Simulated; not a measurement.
# VN2Ca, r2SCAN0: a self-consistent calculation at fixed positions

Program: an electronic-structure code (development build), plane waves with its own PAW datasets. The cell is a known structure type with other elements put in, at an estimated volume. It was generated, and needn't be a real material.

## Input

Lengths are in Å, energies in eV and positions fractional. Keys for the starting density, mixing and convergence are left out.

```yaml
crystal:
  lattice:
    - [3.17050235, 0.0, 0.0]
    - [-1.58525118, 2.74574174, 0.0]
    - [-1.58525118, 0.91524691, 5.50278195]
  atoms:
    - { symbol: V, position: [0.5, 0.5, 0.5], spin: 2.0 }
    - { symbol: "N", position: [0.2418, 0.7582, 0.7254] }
    - { symbol: "N", position: [0.7582, 0.2418, 0.2746] }
    - { symbol: Ca, position: [0.0, 0.0, 0.0] }
kpoints:
  mp_grid: { grid: [7, 7, 3], shift: [0, 0, 0] }
magnetization:
  spin_polarized: true
scf:
  occupations: { method: methfessel_paxton, width: 0.0132 }
hamiltonian:
  pseudopotentials: { kind: paw }
  xc: r2scan0
basis:
  ecutwfc: 500
```

## Result

- Free energy: -5509.5582 eV per cell, -1377.3896 eV per atom (its zero depends on the PAW datasets)
- Energy extrapolated to zero smearing: -5509.5582 eV per cell
- Valence electrons: 33
- k-points at the start of the run: 44
- Spin: collinear
- Total spin moment of the cell: about 1.0 μB

Electrons near each atom are the smooth valence density's integral over a sphere (radii in Å: V 1.40, N 1.02, Ca 1.40). The spheres may overlap, only waves up to 11 Å⁻¹ are summed, and the values aren't ionic charges. The spin moments are the program's own, from other spheres that don't overlap.

| Atom | Electrons | Spin moment, μB |
|---|---|---|
| V 1 | 12.05 | 1.05 |
| N 2 | 4.86 | -0.12 |
| N 3 | 4.86 | -0.12 |
| Ca 4 | 8.83 | 0.00 |

Long-wave Fourier components of the smooth valence density, as its integral over the cell times exp(-iG·r), in electrons:

| h k l | d, Å | Re | Im |
|---|---|---|---|
| 0 0 1 | 5.503 | -4.29 | 0.00 |
| 0 0 2 | 2.751 | 6.59 | 0.00 |
| 1 0 0 | 2.708 | -2.06 | 0.00 |
| 0 1 0 | 2.708 | -2.06 | 0.00 |
| 1 -1 -1 | 2.708 | -2.06 | 0.00 |
| 1 0 -1 | 2.605 | 6.23 | 0.00 |
| 0 1 1 | 2.605 | 6.23 | 0.00 |
| 1 -1 0 | 2.605 | 6.23 | 0.00 |
| 1 0 1 | 2.286 | 15.9 | 0.00 |
| 0 1 -1 | 2.286 | 15.9 | 0.00 |
| 1 -1 -2 | 2.286 | 15.9 | 0.00 |
| 0 1 2 | 2.111 | -0.96 | 0.00 |
| 1 0 -2 | 2.111 | -0.96 | 0.00 |
| 1 -1 1 | 2.111 | -0.96 | 0.00 |

This state isn't known to be the ground state. A hybrid can settle in a wrong state on a partly filled d or f shell, so these values are doubtful.
